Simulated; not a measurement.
# Pt2, r2SCAN: a self-consistent calculation at fixed positions

Program: an electronic-structure code (development build), plane waves with its own PAW datasets. The system is an isolated atom, molecule or cluster in a periodic box.

## Input

Lengths are in Å, energies in eV and positions fractional. Keys for the starting density, mixing and convergence are left out.

```yaml
crystal:
  lattice:
    - [8.748474, 0.0, 0.0]
    - [0.0, 11.762235, 0.0]
    - [0.0, 0.0, 11.48373]
  atoms:
    - { symbol: Pt, position: [0.791341, 0.744809, 0.813838] }
    - { symbol: Pt, position: [0.81158, 0.996256, 0.688378] }
kpoints:
  mp_grid: { grid: [1, 1, 1], shift: [0.0, 0.0, 0.0] }
magnetization:
  spin_polarized: false
scf:
  occupations: { method: cold, width: 0.135 }
  lower_state_search: "off"
hamiltonian:
  pseudopotentials: { kind: paw }
  xc: r2scan
basis:
  ecutwfc: 500
```

## Result

- Free energy: -25062.2192 eV per cell, -12531.1096 eV per atom (its zero depends on the PAW datasets)
- Energy extrapolated to zero smearing: -25062.2405 eV per cell
- Valence electrons: 36
- k-points at the start of the run: 1
- Spin: not polarised

Electrons near each atom are the smooth valence density's integral over a sphere (radii in Å: Pt 1.40). The spheres may overlap, only waves up to 11 Å⁻¹ are summed, and the values aren't ionic charges.

| Atom | Electrons |
|---|---|
| Pt 1 | 16.49 |
| Pt 2 | 16.49 |

Long-wave Fourier components of the smooth valence density, as its integral over the cell times exp(-iG·r), in electrons:

| h k l | d, Å | Re | Im |
|---|---|---|---|
| 0 1 0 | 11.762 | 16.9 | 17.8 |
| 0 0 1 | 11.484 | 0.22 | 32.0 |
| 1 0 0 | 8.748 | 10.7 | 31.9 |
| 0 1 1 | 8.217 | -22.3 | 21.3 |
| 0 1 -1 | 8.217 | 9.36 | -8.72 |
| 1 1 0 | 7.020 | -10.1 | 19.0 |
| 1 -1 0 | 7.020 | 22.1 | 10.3 |
| 1 0 1 | 6.959 | -29.1 | 9.96 |
| 1 0 -1 | 6.959 | 27.7 | -9.07 |
| 1 1 1 | 5.989 | -24.9 | -13.1 |
| 1 1 -1 | 5.989 | 8.91 | 4.84 |
| 1 -1 1 | 5.989 | -5.72 | 12.6 |
| 1 -1 -1 | 5.989 | 12.6 | -26.8 |
| 0 2 0 | 5.881 | 0.00 | -0.06 |

This state isn't known to be the ground state.
